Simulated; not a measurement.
# Ru2Ir4S8, a composed functional: a self-consistent calculation at fixed positions

Program: an electronic-structure code (development build), plane waves with its own PAW datasets. The cell is a known structure type with other elements put in, then strained and with its atoms displaced. It was generated, and needn't be a real material.

## Input

Lengths are in Å, energies in eV and positions fractional. Keys for the starting density, mixing and convergence are left out.

```yaml
crystal:
  lattice:
    - [0.020219, 4.775528, 4.79227]
    - [4.760916, 0.040643, 4.771847]
    - [4.802292, 4.79648, -0.000733]
  atoms:
    - { symbol: Ru, position: [0.980188, 0.024231, 0.961736] }
    - { symbol: Ru, position: [0.263265, 0.225993, 0.261393] }
    - { symbol: Ir, position: [0.610039, 0.61483, 0.646668] }
    - { symbol: Ir, position: [0.106801, 0.6356, 0.633429] }
    - { symbol: Ir, position: [0.634283, 0.586714, 0.134758] }
    - { symbol: Ir, position: [0.673583, 0.161222, 0.590682] }
    - { symbol: S, position: [0.411881, 0.366107, 0.378328] }
    - { symbol: S, position: [0.437643, 0.868807, 0.824781] }
    - { symbol: S, position: [0.349877, 0.433085, 0.859187] }
    - { symbol: S, position: [0.876298, 0.400541, 0.82992] }
    - { symbol: S, position: [0.863411, 0.371151, 0.395389] }
    - { symbol: S, position: [0.839874, 0.852486, 0.835132] }
    - { symbol: S, position: [0.390199, 0.874455, 0.340806] }
    - { symbol: S, position: [0.887788, 0.833209, 0.392364] }
kpoints:
  mp_grid: { grid: [3, 4, 3], shift: [0.5, 0.0, 0.0] }
magnetization:
  spin_polarized: false
scf:
  occupations: { method: fermi_dirac, width: 0.0201 }
  lower_state_search: "off"
hamiltonian:
  pseudopotentials: { kind: paw }
  xc: { exchange: r2scan, correlation: pbe }
basis:
  ecutwfc: 500
```

## Result

- Free energy: -66811.1427 eV per cell, -4772.2245 eV per atom (its zero depends on the PAW datasets)
- Energy extrapolated to zero smearing: -66811.1381 eV per cell
- Valence electrons: 148
- k-points at the start of the run: 19
- Spin: not polarised

Electrons near each atom are the smooth valence density's integral over a sphere (radii in Å: Ru 1.40, Ir 1.40, S 1.32). The spheres may overlap, only waves up to 11 Å⁻¹ are summed, and the values aren't ionic charges.

| Atom | Electrons |
|---|---|
| Ru 1 | 15.32 |
| Ru 2 | 15.95 |
| Ir 3 | 16.92 |
| Ir 4 | 16.88 |
| Ir 5 | 16.59 |
| Ir 6 | 16.97 |
| S 7 | 6.05 |
| S 8 | 5.83 |
| S 9 | 6.00 |
| S 10 | 6.31 |
| S 11 | 6.63 |
| S 12 | 6.49 |
| S 13 | 6.17 |
| S 14 | 5.74 |

Long-wave Fourier components of the smooth valence density, as its integral over the cell times exp(-iG·r), in electrons:

| h k l | d, Å | Re | Im |
|---|---|---|---|
| 0 0 1 | 5.536 | -12.0 | 11.6 |
| 1 1 1 | 5.535 | -9.91 | -3.54 |
| 1 0 0 | 5.503 | -5.71 | 14.4 |
| 0 1 0 | 5.472 | -12.0 | 2.95 |
| 1 1 0 | 4.782 | 8.01 | -2.92 |
| 0 1 1 | 4.771 | -6.72 | -0.29 |
| 1 0 1 | 4.765 | -4.53 | 6.01 |
| 1 1 2 | 3.394 | 20.7 | 3.73 |
| 1 0 -1 | 3.385 | 20.0 | -7.73 |
| 2 1 1 | 3.383 | 20.1 | -4.98 |
| 1 2 1 | 3.370 | 22.4 | 7.79 |
| 0 1 -1 | 3.369 | 22.1 | 3.50 |
| 1 -1 0 | 3.350 | 19.8 | -2.75 |
| 0 1 2 | 2.890 | 23.2 | 19.0 |

This state isn't known to be the ground state.
